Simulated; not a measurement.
# H8N4Li4, PBE: a self-consistent calculation at fixed positions

Program: an electronic-structure code (development build), plane waves with its own PAW datasets. The cell matches entry 1535838 of the Crystallography Open Database, at 1.008 times its volume per atom.

## Input

Lengths are in Å, energies in eV and positions fractional. Keys for the starting density, mixing and convergence are left out.

```yaml
crystal:
  lattice:
    - [0.0, 5.049543, 0.0]
    - [5.049543, 0.0, 0.0]
    - [2.524771, 2.524771, -5.152799]
  atoms:
    - { symbol: H, position: [0.482, 0.509, 0.76] }
    - { symbol: H, position: [0.491, 0.242, 0.24] }
    - { symbol: H, position: [0.758, 0.731, 0.76] }
    - { symbol: H, position: [0.269, 0.518, 0.24] }
    - { symbol: "N", position: [0.36, 0.3432, 0.7704] }
    - { symbol: "N", position: [0.6568, 0.1304, 0.2296] }
    - { symbol: "N", position: [0.8696, 0.8864, 0.7704] }
    - { symbol: "N", position: [0.1136, 0.64, 0.2296] }
    - { symbol: Li, position: [0.0, 0.0, 0.0] }
    - { symbol: Li, position: [0.75, 0.25, 0.5] }
    - { symbol: Li, position: [0.5042, 0.0042, 0.9916] }
    - { symbol: Li, position: [0.9958, 0.4958, 0.0084] }
    - { symbol: H, position: [0.299, 0.421, 0.628] }
    - { symbol: H, position: [0.579, 0.927, 0.372] }
    - { symbol: H, position: [0.073, 0.951, 0.628] }
    - { symbol: H, position: [0.049, 0.701, 0.372] }
kpoints:
  mp_grid: { grid: [4, 4, 4], shift: [0.0, 0.0, 0.0] }
magnetization:
  spin_polarized: false
scf:
  occupations: { method: tetrahedron }
  lower_state_search: "off"
hamiltonian:
  pseudopotentials: { kind: paw }
  xc: pbe
basis:
  ecutwfc: 420
```

## Result

- Free energy: -2489.5345 eV per cell, -155.5959 eV per atom (its zero depends on the PAW datasets)
- Valence electrons: 40
- k-points at the start of the run: 14
- Spin: not polarised

Electrons near each atom are the smooth valence density's integral over a sphere (radii in Å: H 0.66, N 1.02, Li 1.40). The spheres may overlap, only waves up to 11 Å⁻¹ are summed, and the values aren't ionic charges.

| Atom | Electrons |
|---|---|
| H 1 | 1.00 |
| H 2 | 1.00 |
| H 3 | 1.00 |
| H 4 | 1.00 |
| N 5 | 5.32 |
| N 6 | 5.32 |
| N 7 | 5.32 |
| N 8 | 5.32 |
| Li 9 | 3.39 |
| Li 10 | 2.96 |
| Li 11 | 3.17 |
| Li 12 | 3.17 |
| H 13 | 1.02 |
| H 14 | 1.02 |
| H 15 | 1.02 |
| H 16 | 1.02 |

Long-wave Fourier components of the smooth valence density, as its integral over the cell times exp(-iG·r), in electrons:

| h k l | d, Å | Re | Im |
|---|---|---|---|
| 0 0 1 | 5.153 | 5.29 | 0.00 |
| 0 1 0 | 4.535 | 2.46 | -2.08 |
| 0 1 1 | 4.535 | 2.46 | 2.08 |
| 1 0 0 | 4.535 | 2.46 | 2.08 |
| 1 0 1 | 4.535 | 2.46 | -2.08 |
| 1 -1 0 | 3.571 | -2.83 | 0.00 |
| 1 1 1 | 3.571 | -2.83 | 0.00 |
| 1 1 0 | 2.935 | -0.03 | 16.0 |
| 1 1 2 | 2.935 | -0.03 | -16.0 |
| 1 -1 1 | 2.935 | -0.03 | 16.0 |
| 1 -1 -1 | 2.935 | -0.03 | -16.0 |
| 0 1 2 | 2.840 | 1.43 | -0.82 |
| 1 0 2 | 2.840 | 1.43 | 0.82 |
| 0 1 -1 | 2.840 | 1.43 | 0.82 |

This state isn't known to be the ground state.
